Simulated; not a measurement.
# Tl2Au2P2Se6, LDA: a self-consistent calculation at fixed positions

Program: an electronic-structure code (development build), plane waves with its own PAW datasets. The cell is strained, with displaced atoms. It was generated, and needn't be a real material.

## Input

Lengths are in Å, energies in eV and positions fractional. Keys for the starting density, mixing and convergence are left out.

```yaml
crystal:
  lattice:
    - [6.036684, 3.49661, -0.078269]
    - [6.170669, -3.725417, -0.003978]
    - [-1.816146, -3.500245, -7.239199]
  atoms:
    - { symbol: Tl, position: [0.036269, 0.282185, 0.781355] }
    - { symbol: Tl, position: [0.947493, 0.716994, 0.246734] }
    - { symbol: Au, position: [0.203363, 0.788648, 0.98419] }
    - { symbol: Au, position: [0.74908, 0.24745, 0.997588] }
    - { symbol: P, position: [0.374523, 0.0464, 0.358755] }
    - { symbol: P, position: [0.603736, 0.968534, 0.656186] }
    - { symbol: Se, position: [0.444091, 0.226634, 0.211268] }
    - { symbol: Se, position: [0.57313, 0.791015, 0.798076] }
    - { symbol: Se, position: [0.974569, 0.805576, 0.674561] }
    - { symbol: Se, position: [0.465592, 0.71019, 0.313782] }
    - { symbol: Se, position: [0.013347, 0.199966, 0.303781] }
    - { symbol: Se, position: [0.45654, 0.338439, 0.64245] }
kpoints:
  mp_grid: { grid: [4, 3, 3], shift: [0.5, 0.5, 0.0] }
magnetization:
  spin_polarized: false
scf:
  occupations: { method: fermi_dirac, width: 0.0953 }
  lower_state_search: "off"
hamiltonian:
  pseudopotentials: { kind: paw }
  xc: lda
basis:
  ecutwfc: 420
```

## Result

- Free energy: -81773.8768 eV per cell, -6814.4897 eV per atom (its zero depends on the PAW datasets)
- Energy extrapolated to zero smearing: -81773.8758 eV per cell
- Valence electrons: 170
- k-points at the start of the run: 18
- Spin: not polarised

Electrons near each atom are the smooth valence density's integral over a sphere (radii in Å: Tl 1.40, Au 1.40, P 1.39, Se 1.40). The spheres may overlap, only waves up to 11 Å⁻¹ are summed, and the values aren't ionic charges.

| Atom | Electrons |
|---|---|
| Tl 1 | 11.11 |
| Tl 2 | 11.11 |
| Au 3 | 17.86 |
| Au 4 | 17.81 |
| P 5 | 5.44 |
| P 6 | 5.75 |
| Se 7 | 15.13 |
| Se 8 | 15.46 |
| Se 9 | 15.18 |
| Se 10 | 15.07 |
| Se 11 | 15.38 |
| Se 12 | 14.95 |

Long-wave Fourier components of the smooth valence density, as its integral over the cell times exp(-iG·r), in electrons:

| h k l | d, Å | Re | Im |
|---|---|---|---|
| 0 0 1 | 7.288 | 13.4 | -1.16 |
| 0 1 0 | 6.074 | 11.2 | 0.34 |
| 1 1 0 | 5.917 | 16.7 | 3.40 |
| 1 0 -1 | 5.837 | 16.6 | 2.20 |
| 0 1 1 | 5.460 | -7.89 | -1.05 |
| 1 0 0 | 5.408 | -5.84 | -2.98 |
| 1 1 -1 | 5.263 | 32.7 | -2.68 |
| 0 1 -1 | 4.141 | 15.0 | -0.42 |
| 1 1 1 | 4.128 | 11.1 | -8.05 |
| 1 0 -2 | 4.011 | 0.72 | -2.63 |
| 0 0 2 | 3.644 | -38.7 | 1.91 |
| 1 0 1 | 3.611 | -4.54 | 5.50 |
| 1 -1 -1 | 3.608 | -28.1 | -7.46 |
| 1 2 0 | 3.601 | -0.87 | -4.70 |

This state isn't known to be the ground state.
